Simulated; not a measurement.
# Au3Pb2P4, r2SCAN: a self-consistent calculation at fixed positions

Program: an electronic-structure code (development build), plane waves with its own PAW datasets. The cell is a crystal's, with a point defect. It was generated, and needn't be a real material.

## Input

Lengths are in Å, energies in eV and positions fractional. Keys for the starting density, mixing and convergence are left out.

```yaml
crystal:
  lattice:
    - [3.21432, -0.01212, 0.004893]
    - [1.628453, -5.606464, -0.00466]
    - [-0.016962, -0.014023, -10.949817]
  atoms:
    - { symbol: Au, position: [0.20619, 0.577806, 0.752645] }
    - { symbol: Au, position: [0.776935, 0.426908, 0.258349] }
    - { symbol: Au, position: [0.986024, 0.009426, 0.993609] }
    - { symbol: Pb, position: [0.468848, 0.063252, 0.751801] }
    - { symbol: Pb, position: [0.477895, 0.932032, 0.251894] }
    - { symbol: P, position: [0.242178, 0.597098, 0.957002] }
    - { symbol: P, position: [0.844768, 0.387799, 0.455003] }
    - { symbol: P, position: [0.753609, 0.393879, 0.038123] }
    - { symbol: P, position: [0.2256, 0.585134, 0.538018] }
kpoints:
  mp_grid: { grid: [6, 3, 2], shift: [0.5, 0.5, 0.5] }
magnetization:
  spin_polarized: false
scf:
  occupations: { method: fermi_dirac }
  lower_state_search: "off"
hamiltonian:
  pseudopotentials: { kind: paw }
  xc: r2scan
basis:
  ecutwfc: 500
```

## Result

- Free energy: -66368.4149 eV per cell, -7374.2683 eV per atom (its zero depends on the PAW datasets)
- Energy extrapolated to zero smearing: -66368.3724 eV per cell
- Valence electrons: 105
- k-points at the start of the run: 18
- Spin: not polarised

Electrons near each atom are the smooth valence density's integral over a sphere (radii in Å: Au 1.40, Pb 1.40, P 1.39). The spheres may overlap, only waves up to 11 Å⁻¹ are summed, and the values aren't ionic charges.

| Atom | Electrons |
|---|---|
| Au 1 | 18.10 |
| Au 2 | 18.14 |
| Au 3 | 18.11 |
| Pb 4 | 11.97 |
| Pb 5 | 11.95 |
| P 6 | 5.34 |
| P 7 | 5.13 |
| P 8 | 5.33 |
| P 9 | 4.89 |

Long-wave Fourier components of the smooth valence density, as its integral over the cell times exp(-iG·r), in electrons:

| h k l | d, Å | Re | Im |
|---|---|---|---|
| 0 0 1 | 10.950 | 17.5 | 0.70 |
| 0 1 0 | 5.600 | -3.92 | -0.91 |
| 0 0 2 | 5.475 | -26.0 | 4.54 |
| 0 1 1 | 4.991 | 8.56 | 0.59 |
| 0 1 -1 | 4.981 | 23.9 | -1.17 |
| 0 1 2 | 3.920 | 15.0 | -2.33 |
| 0 1 -2 | 3.910 | 14.0 | -1.47 |
| 0 0 3 | 3.650 | 14.9 | 1.39 |
| 1 1 0 | 3.096 | 7.14 | -2.04 |
| 1 0 0 | 3.083 | 3.71 | -1.52 |
| 0 1 3 | 3.061 | 12.5 | -0.48 |
| 0 1 -3 | 3.054 | 8.67 | -2.84 |
| 1 1 -1 | 2.981 | 42.1 | 2.64 |
| 1 1 1 | 2.977 | -17.0 | 0.05 |

This state isn't known to be the ground state.
